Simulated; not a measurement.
# Be15, a composed functional: a self-consistent calculation at fixed positions

Program: an electronic-structure code (development build), plane waves with its own PAW datasets. The cell is a known structure type with other elements put in, at an estimated volume, with no exact symmetry. It was generated, and needn't be a real material.

## Input

Lengths are in Å, energies in eV and positions fractional. Keys for the starting density, mixing and convergence are left out.

```yaml
crystal:
  lattice:
    - [4.16606292, -0.0068131, 0.00396145]
    - [-1.90032214, 7.04490535, 0.00337885]
    - [-0.74641107, -0.15017005, 4.07415138]
  atoms:
    - { symbol: Be, position: [0.734192, 0.365255, 0.180586] }
    - { symbol: Be, position: [0.240516, 0.623418, 0.787648] }
    - { symbol: Be, position: [0.034879, 0.008935, 0.996694] }
    - { symbol: Be, position: [0.916971, 0.118505, 0.47874] }
    - { symbol: Be, position: [0.111624, 0.877015, 0.512906] }
    - { symbol: Be, position: [0.837206, 0.406918, 0.678969] }
    - { symbol: Be, position: [0.138485, 0.584287, 0.298748] }
    - { symbol: Be, position: [0.156066, 0.311313, 0.040948] }
    - { symbol: Be, position: [0.840461, 0.667039, 0.964138] }
    - { symbol: Be, position: [0.526444, 0.131442, 0.828091] }
    - { symbol: Be, position: [0.456863, 0.870356, 0.134137] }
    - { symbol: Be, position: [0.428437, 0.119518, 0.349487] }
    - { symbol: Be, position: [0.581729, 0.866435, 0.675147] }
    - { symbol: Be, position: [0.306706, 0.377605, 0.569726] }
    - { symbol: Be, position: [0.692446, 0.640849, 0.426064] }
kpoints:
  mp_grid: { grid: [5, 3, 5], shift: [0.5, 0.5, 0.0] }
magnetization:
  spin_polarized: false
scf:
  occupations: { method: fermi_dirac }
  lower_state_search: "off"
hamiltonian:
  pseudopotentials: { kind: paw }
  xc: { exchange: { b88: 0.59, pbe: 0.41 }, correlation: pbe }
basis:
  ecutwfc: 420
```

## Result

- Free energy: -1391.8441 eV per cell, -92.7896 eV per atom (its zero depends on the PAW datasets)
- Energy extrapolated to zero smearing: -1391.8108 eV per cell
- Valence electrons: 30
- k-points at the start of the run: 38
- Spin: not polarised

Electrons near each atom are the smooth valence density's integral over a sphere (radii in Å: Be 1.31). The spheres may overlap, only waves up to 11 Å⁻¹ are summed, and the values aren't ionic charges.

| Atom | Electrons |
|---|---|
| Be 1 | 2.44 |
| Be 2 | 2.52 |
| Be 3 | 2.31 |
| Be 4 | 2.29 |
| Be 5 | 2.37 |
| Be 6 | 2.60 |
| Be 7 | 2.65 |
| Be 8 | 2.32 |
| Be 9 | 2.37 |
| Be 10 | 2.34 |
| Be 11 | 2.28 |
| Be 12 | 2.72 |
| Be 13 | 2.61 |
| Be 14 | 2.43 |
| Be 15 | 2.39 |

Long-wave Fourier components of the smooth valence density, as its integral over the cell times exp(-iG·r), in electrons:

| h k l | d, Å | Re | Im |
|---|---|---|---|
| 0 1 0 | 7.037 | -0.16 | -0.09 |
| 0 0 1 | 4.075 | -0.95 | 0.16 |
| 1 0 0 | 3.953 | 0.48 | -0.35 |
| 1 -1 0 | 3.916 | -1.41 | -0.39 |
| 0 1 -1 | 3.583 | 0.49 | -0.05 |
| 0 2 0 | 3.519 | 0.36 | -0.22 |
| 0 1 1 | 3.472 | -0.22 | -0.05 |
| 1 0 -1 | 3.138 | 0.56 | 0.16 |
| 1 1 0 | 3.113 | -1.26 | -0.32 |
| 1 -1 -1 | 3.081 | 0.49 | -0.07 |
| 1 -2 0 | 3.060 | 0.63 | -0.03 |
| 0 2 -1 | 2.712 | 0.11 | 0.03 |
| 1 1 -1 | 2.690 | 0.05 | -0.25 |
| 1 -1 1 | 2.622 | -0.91 | -0.13 |

This state isn't known to be the ground state.
